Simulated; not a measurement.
# Se2Au2KMgF3, PBE: a self-consistent calculation at fixed positions

Program: an electronic-structure code (development build), plane waves with its own PAW datasets. The cell is a stack of two films. It was generated, and needn't be a real material.

## Input

Lengths are in Å, energies in eV and positions fractional. Keys for the starting density, mixing and convergence are left out.

```yaml
crystal:
  lattice:
    - [3.842701, 0.022075, -0.080064]
    - [-0.896104, 4.144593, 0.008695]
    - [-0.225592, -0.027632, 10.79098]
  atoms:
    - { symbol: Se, position: [0.399389, 0.940117, 0.059256] }
    - { symbol: Se, position: [0.134218, 0.471091, 0.331181] }
    - { symbol: Au, position: [0.720774, 0.719978, 0.224372] }
    - { symbol: Au, position: [0.334142, 0.875832, 0.45797] }
    - { symbol: K, position: [0.631345, 0.263726, 0.643919] }
    - { symbol: Mg, position: [0.207414, 0.761746, 0.845969] }
    - { symbol: F, position: [0.595589, 0.746042, 0.848462] }
    - { symbol: F, position: [0.153436, 0.234608, 0.856802] }
    - { symbol: F, position: [0.163822, 0.713686, 0.669154] }
kpoints:
  mp_grid: { grid: [5, 4, 2], shift: [0.5, 0.0, 0.5] }
magnetization:
  spin_polarized: false
scf:
  occupations: { method: fermi_dirac }
  lower_state_search: "off"
hamiltonian:
  pseudopotentials: { kind: paw }
  xc: pbe
basis:
  ecutwfc: 420
```

## Result

- Free energy: -43124.4121 eV per cell, -4791.6013 eV per atom (its zero depends on the PAW datasets)
- Energy extrapolated to zero smearing: -43124.3760 eV per cell
- Valence electrons: 110
- k-points at the start of the run: 20
- Spin: not polarised

Electrons near each atom are the smooth valence density's integral over a sphere (radii in Å: Se 1.40, Au 1.40, K 1.40, Mg 1.40, F 0.96). The spheres may overlap, only waves up to 11 Å⁻¹ are summed, and the values aren't ionic charges.

| Atom | Electrons |
|---|---|
| Se 1 | 14.86 |
| Se 2 | 15.41 |
| Au 3 | 17.93 |
| Au 4 | 17.99 |
| K 5 | 7.91 |
| Mg 6 | 11.38 |
| F 7 | 6.89 |
| F 8 | 6.70 |
| F 9 | 6.73 |

Long-wave Fourier components of the smooth valence density, as its integral over the cell times exp(-iG·r), in electrons:

| h k l | d, Å | Re | Im |
|---|---|---|---|
| 0 0 1 | 10.784 | -2.56 | -10.2 |
| 0 0 2 | 5.392 | -10.3 | 13.6 |
| 0 1 0 | 4.150 | 5.96 | 34.6 |
| 0 1 -1 | 3.879 | -0.48 | -2.65 |
| 0 1 1 | 3.867 | 17.0 | 8.51 |
| 1 0 0 | 3.758 | -11.7 | -24.7 |
| 1 0 -1 | 3.596 | -13.3 | 4.97 |
| 0 0 3 | 3.595 | -5.69 | 0.01 |
| 1 0 1 | 3.504 | 2.26 | 6.14 |
| 0 1 -2 | 3.296 | 27.3 | 4.24 |
| 0 1 2 | 3.281 | 20.8 | -13.6 |
| 1 0 -2 | 3.145 | -33.5 | -28.2 |
| 1 -1 0 | 3.124 | -23.5 | 2.88 |
| 1 -1 -1 | 3.026 | 4.85 | 8.14 |

This state isn't known to be the ground state.
